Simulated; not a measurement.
# Y2Ge2Al2, PBE: a self-consistent calculation at fixed positions

Program: an electronic-structure code (development build), plane waves with its own PAW datasets. The cell is strained, with displaced atoms. It was generated, and needn't be a real material.

## Input

Lengths are in Å, energies in eV and positions fractional. Keys for the starting density, mixing and convergence are left out.

```yaml
crystal:
  lattice:
    - [4.191745, -0.008399, 0.011492]
    - [2.106696, -5.337631, 0.072278]
    - [-0.016356, 0.073473, -5.815692]
  atoms:
    - { symbol: "Y", position: [0.260502, 0.391665, 0.714787] }
    - { symbol: "Y", position: [0.683395, 0.663189, 0.273743] }
    - { symbol: Ge, position: [0.589338, 0.812526, 0.781026] }
    - { symbol: Ge, position: [0.424951, 0.213814, 0.25867] }
    - { symbol: Al, position: [0.984645, 0.019836, 0.012879] }
    - { symbol: Al, position: [0.960416, 0.997471, 0.500085] }
kpoints:
  mp_grid: { grid: [5, 4, 3], shift: [0.0, 0.5, 0.0] }
magnetization:
  spin_polarized: false
scf:
  occupations: { method: fermi_dirac }
  lower_state_search: "off"
hamiltonian:
  pseudopotentials: { kind: paw }
  xc: pbe
basis:
  ecutwfc: 420
```

## Result

- Free energy: -17365.5696 eV per cell, -2894.2616 eV per atom (its zero depends on the PAW datasets)
- Energy extrapolated to zero smearing: -17365.5312 eV per cell
- Valence electrons: 56
- k-points at the start of the run: 30
- Spin: not polarised

Electrons near each atom are the smooth valence density's integral over a sphere (radii in Å: Y 1.40, Ge 1.40, Al 1.40). The spheres may overlap, only waves up to 11 Å⁻¹ are summed, and the values aren't ionic charges.

| Atom | Electrons |
|---|---|
| Y 1 | 8.86 |
| Y 2 | 8.92 |
| Ge 3 | 13.04 |
| Ge 4 | 13.09 |
| Al 5 | 2.05 |
| Al 6 | 2.10 |

Long-wave Fourier components of the smooth valence density, as its integral over the cell times exp(-iG·r), in electrons:

| h k l | d, Å | Re | Im |
|---|---|---|---|
| 0 0 1 | 5.814 | -1.50 | -0.51 |
| 0 1 0 | 5.332 | 0.25 | 1.09 |
| 0 1 -1 | 3.980 | 13.2 | 2.62 |
| 1 1 0 | 3.906 | -21.7 | 2.33 |
| 1 0 0 | 3.896 | -20.2 | 0.73 |
| 0 1 1 | 3.882 | -8.49 | 2.38 |
| 1 1 -1 | 3.264 | -4.42 | -0.47 |
| 1 0 1 | 3.243 | 0.00 | 4.15 |
| 1 0 -1 | 3.230 | -1.43 | -0.79 |
| 1 1 1 | 3.221 | 4.43 | -3.76 |
| 0 0 2 | 2.907 | -26.7 | 3.93 |
| 1 2 0 | 2.716 | 17.0 | -3.11 |
| 1 -1 0 | 2.706 | 11.9 | 3.02 |
| 0 2 0 | 2.666 | -15.2 | 2.80 |

This state isn't known to be the ground state.
